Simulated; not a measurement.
# Tm2Co4, PBE: a self-consistent calculation at fixed positions

Program: an electronic-structure code (development build), plane waves with its own PAW datasets. The cell is a known structure type with other elements put in, at an estimated volume. It was generated, and needn't be a real material.

## Input

Lengths are in Å, energies in eV and positions fractional. Keys for the starting density, mixing and convergence are left out.

```yaml
crystal:
  lattice:
    - [0.0, 3.543988, 3.543988]
    - [3.543988, 0.0, 3.543988]
    - [3.543988, 3.543988, 0.0]
  atoms:
    - { symbol: Tm, position: [0.0, 0.0, 0.0] }
    - { symbol: Tm, position: [0.25, 0.25, 0.25] }
    - { symbol: Co, position: [0.625, 0.625, 0.625] }
    - { symbol: Co, position: [0.125, 0.625, 0.625] }
    - { symbol: Co, position: [0.625, 0.625, 0.125] }
    - { symbol: Co, position: [0.625, 0.125, 0.625] }
kpoints:
  mp_grid: { grid: [5, 5, 5], shift: [0.0, 0.0, 0.0] }
magnetization:
  spin_polarized: false
scf:
  occupations: { method: fermi_dirac }
  lower_state_search: "off"
hamiltonian:
  pseudopotentials: { kind: paw }
  xc: pbe
basis:
  ecutwfc: 420
```

## Result

- Free energy: -46327.8304 eV per cell, -7721.3051 eV per atom (its zero depends on the PAW datasets)
- Energy extrapolated to zero smearing: -46327.3214 eV per cell
- Valence electrons: 114
- k-points at the start of the run: 10
- Spin: not polarised

Electrons near each atom are the smooth valence density's integral over a sphere (radii in Å: Tm 1.40, Co 1.39). The spheres may overlap, only waves up to 11 Å⁻¹ are summed, and the values aren't ionic charges.

| Atom | Electrons |
|---|---|
| Tm 1 | 20.98 |
| Tm 2 | 20.98 |
| Co 3 | 16.74 |
| Co 4 | 16.74 |
| Co 5 | 16.74 |
| Co 6 | 16.74 |

Long-wave Fourier components of the smooth valence density, as its integral over the cell times exp(-iG·r), in electrons:

| h k l | d, Å | Re | Im |
|---|---|---|---|
| 0 0 1 | 4.092 | -1.96 | 1.96 |
| 0 1 0 | 4.092 | -1.96 | 1.96 |
| 1 0 0 | 4.092 | -1.96 | 1.96 |
| 1 1 1 | 4.092 | -1.96 | -1.96 |
| 0 1 -1 | 2.506 | 27.9 | 0.00 |
| 1 0 -1 | 2.506 | 27.9 | 0.00 |
| 1 1 2 | 2.506 | 27.9 | 0.00 |
| 1 2 1 | 2.506 | 27.9 | 0.00 |
| 1 -1 0 | 2.506 | 27.9 | 0.00 |
| 2 1 1 | 2.506 | 27.9 | 0.00 |
| 0 1 2 | 2.137 | 26.6 | 26.6 |
| 0 2 1 | 2.137 | 26.6 | 26.6 |
| 1 0 2 | 2.137 | 26.6 | 26.6 |
| 1 1 -1 | 2.137 | 26.6 | -26.6 |

This state isn't known to be the ground state.
